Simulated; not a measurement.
# NH3, PBE: a self-consistent calculation at fixed positions

Program: an electronic-structure code (development build), plane waves with its own PAW datasets. The system is an isolated atom, molecule or cluster in a periodic box.

## Input

Lengths are in Å, energies in eV and positions fractional. Keys for the starting density, mixing and convergence are left out.

```yaml
crystal:
  lattice:
    - [11.344532, 0.0, 0.0]
    - [0.0, 12.323588, 0.0]
    - [0.0, 0.0, 12.053219]
  atoms:
    - { symbol: "N", position: [0.525030673, 0.500705472, 0.523335128] }
    - { symbol: H, position: [0.474969327, 0.437235075, 0.552957198] }
    - { symbol: H, position: [0.511503933, 0.497813741, 0.447042802] }
    - { symbol: H, position: [0.478033921, 0.562764925, 0.54873561] }
kpoints:
  mp_grid: { grid: [1, 1, 1], shift: [0.0, 0.0, 0.0] }
magnetization:
  spin_polarized: false
scf:
  occupations: { method: gaussian, width: 0.0249 }
  lower_state_search: "off"
hamiltonian:
  pseudopotentials: { kind: paw }
  xc: pbe
basis:
  ecutwfc: 420
```

## Result

- Free energy: -432.3608 eV per cell, -108.0902 eV per atom (its zero depends on the PAW datasets)
- Energy extrapolated to zero smearing: -432.3608 eV per cell
- Valence electrons: 8
- k-points at the start of the run: 1
- Spin: not polarised

Electrons near each atom are the smooth valence density's integral over a sphere (radii in Å: N 1.02, H 0.66). The spheres may overlap, only waves up to 11 Å⁻¹ are summed, and the values aren't ionic charges.

| Atom | Electrons |
|---|---|
| N 1 | 5.55 |
| H 2 | 0.94 |
| H 3 | 1.14 |
| H 4 | 1.04 |

Long-wave Fourier components of the smooth valence density, as its integral over the cell times exp(-iG·r), in electrons:

| h k l | d, Å | Re | Im |
|---|---|---|---|
| 0 1 0 | 12.324 | -7.68 | 0.01 |
| 0 0 1 | 12.053 | -7.60 | 1.05 |
| 1 0 0 | 11.345 | -7.62 | 0.71 |
| 0 1 1 | 8.617 | 7.30 | -1.00 |
| 0 1 -1 | 8.617 | 7.30 | 0.97 |
| 1 1 0 | 8.347 | 7.31 | -0.72 |
| 1 -1 0 | 8.347 | 7.33 | -0.70 |
| 1 0 1 | 8.261 | 7.19 | -1.68 |
| 1 0 -1 | 8.261 | 7.31 | 0.31 |
| 1 1 1 | 6.862 | -6.89 | 1.62 |
| 1 1 -1 | 6.862 | -7.02 | -0.24 |
| 1 -1 1 | 6.862 | -6.90 | 1.60 |
| 1 -1 -1 | 6.862 | -7.03 | -0.27 |
| 0 2 0 | 6.162 | 6.79 | -0.02 |

This state isn't known to be the ground state.
